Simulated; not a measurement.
# In2K2Ag2, r2SCAN: a self-consistent calculation at fixed positions

Program: an electronic-structure code (development build), plane waves with its own PAW datasets. The cell is a known structure type with other elements put in, then strained and with its atoms displaced. It was generated, and needn't be a real material.

## Input

Lengths are in Å, energies in eV and positions fractional. Keys for the starting density, mixing and convergence are left out.

```yaml
crystal:
  lattice:
    - [2.48511, 4.243604, -0.003094]
    - [-2.457565, 4.227701, 0.014794]
    - [-0.03303, 0.012473, 9.071516]
  atoms:
    - { symbol: In, position: [0.328393, 0.343666, 0.740704] }
    - { symbol: In, position: [0.648461, 0.679122, 0.251412] }
    - { symbol: K, position: [0.29898, 0.338754, 0.249321] }
    - { symbol: K, position: [0.645746, 0.666526, 0.758595] }
    - { symbol: Ag, position: [0.005706, 0.015415, 0.9992] }
    - { symbol: Ag, position: [0.974226, 0.012808, 0.488139] }
kpoints:
  mp_grid: { grid: [4, 4, 2], shift: [0.5, 0.5, 0.0] }
magnetization:
  spin_polarized: false
scf:
  occupations: { method: methfessel_paxton, width: 0.282 }
  lower_state_search: "off"
hamiltonian:
  pseudopotentials: { kind: paw }
  xc: r2scan
basis:
  ecutwfc: 500
```

## Result

- Free energy: -29512.3186 eV per cell, -4918.7198 eV per atom (its zero depends on the PAW datasets)
- Energy extrapolated to zero smearing: -29512.3098 eV per cell
- Valence electrons: 82
- k-points at the start of the run: 16
- Spin: not polarised

Electrons near each atom are the smooth valence density's integral over a sphere (radii in Å: In 1.40, K 1.40, Ag 1.40). The spheres may overlap, only waves up to 11 Å⁻¹ are summed, and the values aren't ionic charges.

| Atom | Electrons |
|---|---|
| In 1 | 11.38 |
| In 2 | 11.38 |
| K 3 | 7.96 |
| K 4 | 7.96 |
| Ag 5 | 17.89 |
| Ag 6 | 17.89 |

Long-wave Fourier components of the smooth valence density, as its integral over the cell times exp(-iG·r), in electrons:

| h k l | d, Å | Re | Im |
|---|---|---|---|
| 0 0 1 | 9.071 | -0.28 | -1.29 |
| 0 0 2 | 4.536 | -1.59 | 2.19 |
| 1 0 0 | 4.281 | 14.5 | 0.17 |
| 0 1 0 | 4.257 | 14.6 | -1.94 |
| 1 1 0 | 4.236 | 15.0 | -1.82 |
| 1 0 -1 | 3.879 | -4.64 | -0.55 |
| 0 1 1 | 3.865 | 5.52 | -1.58 |
| 1 0 1 | 3.864 | 5.26 | -4.00 |
| 0 1 -1 | 3.842 | -5.14 | 2.34 |
| 1 1 1 | 3.842 | -5.64 | -3.23 |
| 1 1 -1 | 3.834 | 5.83 | -4.40 |
| 1 0 -2 | 3.121 | 40.3 | 0.93 |
| 0 1 2 | 3.116 | 37.4 | -0.71 |
| 1 0 2 | 3.106 | 36.8 | 5.04 |

This state isn't known to be the ground state.
